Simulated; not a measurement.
# NReCa3, PBEsol: a self-consistent calculation at fixed positions

Program: an electronic-structure code (development build), plane waves with its own PAW datasets. The cell is a known structure type with other elements put in, at an estimated volume. It was generated, and needn't be a real material.

## Input

Lengths are in Å, energies in eV and positions fractional. Keys for the starting density, mixing and convergence are left out.

```yaml
crystal:
  lattice:
    - [4.613624, 0.0, 0.0]
    - [0.0, 4.613624, 0.0]
    - [0.0, 0.0, 4.613624]
  atoms:
    - { symbol: "N", position: [0.5, 0.5, 0.5] }
    - { symbol: Re, position: [0.0, 0.0, 0.0] }
    - { symbol: Ca, position: [0.0, 0.5, 0.5] }
    - { symbol: Ca, position: [0.5, 0.0, 0.5] }
    - { symbol: Ca, position: [0.5, 0.5, 0.0] }
kpoints:
  mp_grid: { grid: [4, 4, 4], shift: [0.5, 0.5, 0.5] }
magnetization:
  spin_polarized: false
scf:
  occupations: { method: fermi_dirac }
  lower_state_search: "off"
hamiltonian:
  pseudopotentials: { kind: paw }
  xc: pbesol
basis:
  ecutwfc: 420
```

## Result

- Free energy: -16494.8915 eV per cell, -3298.9783 eV per atom (its zero depends on the PAW datasets)
- Energy extrapolated to zero smearing: -16494.7528 eV per cell
- Valence electrons: 50
- k-points at the start of the run: 4
- Spin: not polarised

Electrons near each atom are the smooth valence density's integral over a sphere (radii in Å: N 1.02, Re 1.40, Ca 1.40). The spheres may overlap, only waves up to 11 Å⁻¹ are summed, and the values aren't ionic charges.

| Atom | Electrons |
|---|---|
| N 1 | 4.82 |
| Re 2 | 13.38 |
| Ca 3 | 8.74 |
| Ca 4 | 8.74 |
| Ca 5 | 8.74 |

Long-wave Fourier components of the smooth valence density, as its integral over the cell times exp(-iG·r), in electrons:

| h k l | d, Å | Re | Im |
|---|---|---|---|
| 0 0 1 | 4.614 | -0.48 | 0.00 |
| 0 1 0 | 4.614 | -0.48 | 0.00 |
| 1 0 0 | 4.614 | -0.48 | 0.00 |
| 0 1 1 | 3.262 | 6.71 | 0.00 |
| 0 1 -1 | 3.262 | 6.71 | 0.00 |
| 1 0 1 | 3.262 | 6.71 | 0.00 |
| 1 0 -1 | 3.262 | 6.71 | 0.00 |
| 1 1 0 | 3.262 | 6.71 | 0.00 |
| 1 -1 0 | 3.262 | 6.71 | 0.00 |
| 1 1 1 | 2.664 | 19.2 | 0.00 |
| 1 1 -1 | 2.664 | 19.2 | 0.00 |
| 1 -1 1 | 2.664 | 19.2 | 0.00 |
| 1 -1 -1 | 2.664 | 19.2 | 0.00 |
| 0 0 2 | 2.307 | 21.5 | 0.00 |

This state isn't known to be the ground state.
